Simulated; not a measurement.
# La2Cu8P6, PBE: a self-consistent calculation at fixed positions

Program: an electronic-structure code (development build), plane waves with its own PAW datasets. The cell is strained, with displaced atoms. It was generated, and needn't be a real material.

## Input

Lengths are in Å, energies in eV and positions fractional. Keys for the starting density, mixing and convergence are left out.

```yaml
crystal:
  lattice:
    - [5.62844, -0.008088, -0.071018]
    - [-0.008088, 5.721758, -0.048417]
    - [-0.090219, -0.061507, 7.318561]
  atoms:
    - { symbol: La, position: [0.238361, 0.263583, 0.017265] }
    - { symbol: La, position: [0.777853, 0.761035, 0.965013] }
    - { symbol: Cu, position: [0.492621, 0.989208, 0.689036] }
    - { symbol: Cu, position: [0.455635, 0.485012, 0.677597] }
    - { symbol: Cu, position: [0.00468, 0.50652, 0.680596] }
    - { symbol: Cu, position: [0.995125, 0.0103, 0.663626] }
    - { symbol: Cu, position: [0.963189, 0.97151, 0.338264] }
    - { symbol: Cu, position: [0.987596, 0.514863, 0.302541] }
    - { symbol: Cu, position: [0.517353, 0.515086, 0.322675] }
    - { symbol: Cu, position: [0.522889, 0.962227, 0.310826] }
    - { symbol: P, position: [0.764647, 0.258522, 0.828171] }
    - { symbol: P, position: [0.285908, 0.760122, 0.856365] }
    - { symbol: P, position: [0.280153, 0.75151, 0.129862] }
    - { symbol: P, position: [0.772464, 0.254094, 0.139426] }
    - { symbol: P, position: [0.234306, 0.250915, 0.47423] }
    - { symbol: P, position: [0.751205, 0.752822, 0.517818] }
kpoints:
  mp_grid: { grid: [3, 3, 3], shift: [0.0, 0.0, 0.5] }
magnetization:
  spin_polarized: false
scf:
  occupations: { method: fermi_dirac }
  lower_state_search: "off"
hamiltonian:
  pseudopotentials: { kind: paw }
  xc: pbe
basis:
  ecutwfc: 420
```

## Result

- Free energy: -70041.6367 eV per cell, -4377.6023 eV per atom (its zero depends on the PAW datasets)
- Energy extrapolated to zero smearing: -70041.5639 eV per cell
- Valence electrons: 204
- k-points at the start of the run: 14
- Spin: not polarised

Electrons near each atom are the smooth valence density's integral over a sphere (radii in Å: La 1.40, Cu 1.40, P 1.39). The spheres may overlap, only waves up to 11 Å⁻¹ are summed, and the values aren't ionic charges.

| Atom | Electrons |
|---|---|
| La 1 | 8.42 |
| La 2 | 8.42 |
| Cu 3 | 18.90 |
| Cu 4 | 18.90 |
| Cu 5 | 18.90 |
| Cu 6 | 18.94 |
| Cu 7 | 18.96 |
| Cu 8 | 18.90 |
| Cu 9 | 18.82 |
| Cu 10 | 18.89 |
| P 11 | 4.98 |
| P 12 | 5.35 |
| P 13 | 5.22 |
| P 14 | 4.90 |
| P 15 | 4.79 |
| P 16 | 5.12 |

Long-wave Fourier components of the smooth valence density, as its integral over the cell times exp(-iG·r), in electrons:

| h k l | d, Å | Re | Im |
|---|---|---|---|
| 0 0 1 | 7.316 | -42.0 | 0.90 |
| 0 1 0 | 5.721 | -0.72 | 9.65 |
| 1 0 0 | 5.627 | 2.16 | 4.19 |
| 0 1 -1 | 4.544 | -9.41 | -4.71 |
| 1 0 -1 | 4.515 | -11.9 | -2.84 |
| 0 1 1 | 4.470 | 4.19 | -1.68 |
| 1 0 1 | 4.407 | 7.92 | -2.52 |
| 1 -1 0 | 4.018 | 7.46 | 10.7 |
| 1 1 0 | 4.005 | -9.08 | 5.64 |
| 0 0 2 | 3.658 | -66.4 | -1.26 |
| 1 1 -1 | 3.558 | -2.28 | -4.34 |
| 1 -1 -1 | 3.531 | -7.25 | -2.14 |
| 1 -1 1 | 3.513 | -7.69 | -3.67 |
| 1 1 1 | 3.470 | -7.86 | -2.00 |

This state isn't known to be the ground state.
